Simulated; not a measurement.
# PY, PBEsol: a self-consistent calculation at fixed positions

Program: an electronic-structure code (development build), plane waves with its own PAW datasets. The cell matches entry 1538593 of the Crystallography Open Database, at 1.044 times its volume per atom.

## Input

Lengths are in Å, energies in eV and positions fractional. Keys for the starting density, mixing and convergence are left out.

```yaml
crystal:
  lattice:
    - [0.0, 2.867023, 2.867023]
    - [2.867023, 0.0, 2.867023]
    - [2.867023, 2.867023, 0.0]
  atoms:
    - { symbol: P, position: [0.0, 0.0, 0.0] }
    - { symbol: "Y", position: [0.5, 0.5, 0.5] }
kpoints:
  mp_grid: { grid: [5, 5, 5], shift: [0.0, 0.0, 0.0] }
magnetization:
  spin_polarized: false
scf:
  occupations: { method: gaussian, width: 0.292 }
  lower_state_search: "off"
hamiltonian:
  pseudopotentials: { kind: paw }
  xc: pbesol
basis:
  ecutwfc: 420
```

## Result

- Free energy: -4538.4209 eV per cell, -2269.2104 eV per atom (its zero depends on the PAW datasets)
- Energy extrapolated to zero smearing: -4538.4137 eV per cell
- Valence electrons: 16
- k-points at the start of the run: 10
- Spin: not polarised

Electrons near each atom are the smooth valence density's integral over a sphere (radii in Å: P 1.39, Y 1.40). The spheres may overlap, only waves up to 11 Å⁻¹ are summed, and the values aren't ionic charges.

| Atom | Electrons |
|---|---|
| P 1 | 4.56 |
| Y 2 | 8.83 |

Long-wave Fourier components of the smooth valence density, as the integral over the cell of the density times exp(-iG·r), in electrons:

| h k l | d, Å | Re | Im |
|---|---|---|---|
| 0 1 0 | 3.311 | -3.57 | 0.00 |
| 1 0 0 | 3.311 | -3.57 | 0.00 |
| 1 1 1 | 3.311 | -3.57 | 0.00 |
| 0 0 1 | 3.311 | -3.57 | 0.00 |
| 0 1 1 | 2.867 | 6.58 | 0.00 |
| 1 0 1 | 2.867 | 6.58 | 0.00 |
| 1 1 0 | 2.867 | 6.58 | 0.00 |
| 1 1 2 | 2.027 | 3.24 | 0.00 |
| 1 -1 0 | 2.027 | 3.24 | 0.00 |
| 0 1 -1 | 2.027 | 3.24 | 0.00 |
| 1 0 -1 | 2.027 | 3.24 | 0.00 |
| 1 2 1 | 2.027 | 3.24 | 0.00 |
| 2 1 1 | 2.027 | 3.24 | 0.00 |
| 0 2 1 | 1.729 | -2.10 | 0.00 |

This state isn't known to be the ground state.
